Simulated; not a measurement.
# Si4Sc2, r2SCAN: a self-consistent calculation at fixed positions

Program: an electronic-structure code (development build), plane waves with its own PAW datasets. The cell is a known structure type with other elements put in, then strained and with its atoms displaced. It was generated, and needn't be a real material.

## Input

Lengths are in Å, energies in eV and positions fractional. Keys for the starting density, mixing and convergence are left out.

```yaml
crystal:
  lattice:
    - [-1.930242, 3.103551, 3.716537]
    - [3.906603, -0.012411, 0.034498]
    - [1.910414, 3.059993, -3.690506]
  atoms:
    - { symbol: Si, position: [0.204018, 0.168706, 0.889492] }
    - { symbol: Si, position: [0.59663, 0.126537, 0.308775] }
    - { symbol: Si, position: [0.764472, 0.840284, 0.143209] }
    - { symbol: Si, position: [0.355074, 0.82285, 0.753636] }
    - { symbol: Sc, position: [0.831576, 0.561061, 0.740008] }
    - { symbol: Sc, position: [0.152113, 0.414378, 0.321422] }
kpoints:
  mp_grid: { grid: [4, 5, 4], shift: [0.0, 0.0, 0.0] }
magnetization:
  spin_polarized: false
scf:
  occupations: { method: fermi_dirac, width: 0.0105 }
  lower_state_search: "off"
hamiltonian:
  pseudopotentials: { kind: paw }
  xc: r2scan
basis:
  ecutwfc: 500
```

## Result

- Free energy: -6838.7355 eV per cell, -1139.7892 eV per atom (its zero depends on the PAW datasets)
- Energy extrapolated to zero smearing: -6838.7347 eV per cell
- Valence electrons: 38
- k-points at the start of the run: 42
- Spin: not polarised

Electrons near each atom are the smooth valence density's integral over a sphere (radii in Å: Si 1.40, Sc 1.40). The spheres may overlap, only waves up to 11 Å⁻¹ are summed, and the values aren't ionic charges.

| Atom | Electrons |
|---|---|
| Si 1 | 3.94 |
| Si 2 | 3.77 |
| Si 3 | 3.85 |
| Si 4 | 3.90 |
| Sc 5 | 9.86 |
| Sc 6 | 9.82 |

Long-wave Fourier components of the smooth valence density, as its integral over the cell times exp(-iG·r), in electrons:

| h k l | d, Å | Re | Im |
|---|---|---|---|
| 1 0 0 | 4.766 | 6.65 | 0.01 |
| 0 0 1 | 4.727 | -1.67 | 0.66 |
| 1 0 -1 | 3.720 | 6.03 | 1.37 |
| 0 1 0 | 3.484 | -9.38 | -0.75 |
| 1 -1 -1 | 3.433 | -10.9 | -1.72 |
| 1 -1 0 | 3.309 | -1.59 | 0.42 |
| 0 1 1 | 3.290 | -2.62 | 0.03 |
| 1 0 1 | 3.082 | -8.31 | 1.68 |
| 1 1 0 | 2.489 | -9.63 | -1.15 |
| 0 1 -1 | 2.485 | 7.12 | 2.13 |
| 2 -1 -1 | 2.460 | -8.54 | -1.94 |
| 1 -1 -2 | 2.441 | 6.00 | 2.30 |
| 2 0 0 | 2.383 | -4.99 | -0.59 |
| 0 0 2 | 2.363 | -8.79 | 3.57 |

This state isn't known to be the ground state.
